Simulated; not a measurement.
# Te2Ag6Fe, r2SCAN: a self-consistent calculation at fixed positions

Program: an electronic-structure code (development build), plane waves with its own PAW datasets. The cell is a known structure type with other elements put in, at an estimated volume. It was generated, and needn't be a real material.

## Input

Lengths are in Å, energies in eV and positions fractional. Keys for the starting density, mixing and convergence are left out.

```yaml
crystal:
  lattice:
    - [7.99761, 0.0, 0.0]
    - [-3.998805, 6.926138, 0.0]
    - [0.0, 0.0, 3.741332]
  atoms:
    - { symbol: Te, position: [0.3333, 0.6667, 0.5] }
    - { symbol: Te, position: [0.6667, 0.3333, 0.5] }
    - { symbol: Ag, position: [0.5961, 0.0, 0.0] }
    - { symbol: Ag, position: [0.4039, 0.4039, 0.0] }
    - { symbol: Ag, position: [0.0, 0.5961, 0.0] }
    - { symbol: Ag, position: [0.2428, 0.0, 0.5] }
    - { symbol: Ag, position: [0.7572, 0.7572, 0.5] }
    - { symbol: Ag, position: [0.0, 0.2428, 0.5] }
    - { symbol: Fe, position: [0.0, 0.0, 0.0] }
kpoints:
  mp_grid: { grid: [3, 3, 5], shift: [0.0, 0.0, 0.0] }
magnetization:
  spin_polarized: false
scf:
  occupations: { method: methfessel_paxton, width: 0.0118 }
  lower_state_search: "off"
hamiltonian:
  pseudopotentials: { kind: paw }
  xc: r2scan
basis:
  ecutwfc: 500
```

## Result

- Free energy: -64093.4299 eV per cell, -7121.4922 eV per atom (its zero depends on the PAW datasets)
- Energy extrapolated to zero smearing: -64093.4297 eV per cell
- Valence electrons: 162
- k-points at the start of the run: 12
- Spin: not polarised

Electrons near each atom are the smooth valence density's integral over a sphere (radii in Å: Te 1.40, Ag 1.40, Fe 1.40). The spheres may overlap, only waves up to 11 Å⁻¹ are summed, and the values aren't ionic charges.

| Atom | Electrons |
|---|---|
| Te 1 | 14.06 |
| Te 2 | 14.06 |
| Ag 3 | 17.87 |
| Ag 4 | 17.87 |
| Ag 5 | 17.87 |
| Ag 6 | 17.95 |
| Ag 7 | 17.95 |
| Ag 8 | 17.95 |
| Fe 9 | 15.27 |

Long-wave Fourier components of the smooth valence density, as its integral over the cell times exp(-iG·r), in electrons:

| h k l | d, Å | Re | Im |
|---|---|---|---|
| 0 1 0 | 6.926 | 8.48 | 0.00 |
| 1 0 0 | 6.926 | 8.48 | 0.00 |
| 1 -1 0 | 6.926 | 8.46 | 0.00 |
| 1 1 0 | 3.999 | 3.47 | 2.47 |
| 1 -2 0 | 3.999 | 3.48 | 2.46 |
| 2 -1 0 | 3.999 | 3.48 | -2.46 |
| 0 0 1 | 3.741 | -9.52 | 0.00 |
| 0 2 0 | 3.463 | 11.7 | 0.00 |
| 2 0 0 | 3.463 | 11.7 | 0.00 |
| 2 -2 0 | 3.463 | 11.8 | 0.00 |
| 0 1 1 | 3.292 | -1.31 | 0.00 |
| 0 1 -1 | 3.292 | -1.31 | 0.00 |
| 1 0 1 | 3.292 | -1.31 | 0.00 |
| 1 0 -1 | 3.292 | -1.31 | 0.00 |

This state isn't known to be the ground state.
